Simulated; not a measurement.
# Au7, a composed functional: a self-consistent calculation at fixed positions

Program: an electronic-structure code (development build), plane waves with its own PAW datasets. The cell is a crystal's, with a point defect. It was generated, and needn't be a real material.

## Input

Lengths are in Å, energies in eV and positions fractional. Keys for the starting density, mixing and convergence are left out.

```yaml
crystal:
  lattice:
    - [-0.04944, 4.18194, 4.233351]
    - [6.123929, -0.200783, 2.243298]
    - [3.935246, -0.238314, -4.044478]
  atoms:
    - { symbol: Au, position: [0.966613, 0.023192, 0.951366] }
    - { symbol: Au, position: [0.523302, 0.051831, 0.011175] }
    - { symbol: Au, position: [0.970866, 0.061583, 0.463706] }
    - { symbol: Au, position: [0.039034, 0.46143, 0.300453] }
    - { symbol: Au, position: [0.459214, 0.092592, 0.407656] }
    - { symbol: Au, position: [0.500485, 0.528993, 0.179444] }
    - { symbol: Au, position: [0.619663, 0.469457, 0.873347] }
kpoints:
  mp_grid: { grid: [5, 4, 5], shift: [0.5, 0.0, 0.5] }
magnetization:
  spin_polarized: false
scf:
  occupations: { method: fermi_dirac }
  lower_state_search: "off"
hamiltonian:
  pseudopotentials: { kind: paw }
  xc: { exchange: r2scan, correlation: pbe }
basis:
  ecutwfc: 500
```

## Result

- Free energy: -92126.9283 eV per cell, -13160.9898 eV per atom (its zero depends on the PAW datasets)
- Energy extrapolated to zero smearing: -92126.9010 eV per cell
- Valence electrons: 133
- k-points at the start of the run: 51
- Spin: not polarised

Electrons near each atom are the smooth valence density's integral over a sphere (radii in Å: Au 1.40). The spheres may overlap, only waves up to 11 Å⁻¹ are summed, and the values aren't ionic charges.

| Atom | Electrons |
|---|---|
| Au 1 | 17.86 |
| Au 2 | 18.00 |
| Au 3 | 18.29 |
| Au 4 | 18.17 |
| Au 5 | 17.96 |
| Au 6 | 18.06 |
| Au 7 | 18.44 |

Long-wave Fourier components of the smooth valence density, as its integral over the cell times exp(-iG·r), in electrons:

| h k l | d, Å | Re | Im |
|---|---|---|---|
| 1 0 -1 | 4.999 | -9.13 | 12.6 |
| 0 1 0 | 4.882 | 11.9 | -25.6 |
| 1 1 0 | 4.747 | 14.9 | -1.16 |
| 0 1 1 | 4.696 | -12.5 | 16.3 |
| 1 0 0 | 4.091 | -10.9 | 10.5 |
| 1 -1 -1 | 3.871 | -0.27 | -18.0 |
| 0 0 1 | 3.629 | 13.0 | -22.7 |
| 1 1 -1 | 3.207 | 10.9 | -16.5 |
| 0 2 1 | 3.184 | 8.55 | -7.84 |
| 1 2 0 | 2.976 | -4.41 | 21.2 |
| 2 1 -1 | 2.846 | 0.86 | -7.18 |
| 2 0 -1 | 2.845 | -0.83 | 10.7 |
| 1 -1 -2 | 2.813 | -5.80 | 0.93 |
| 1 2 1 | 2.678 | -7.55 | 6.38 |

This state isn't known to be the ground state.
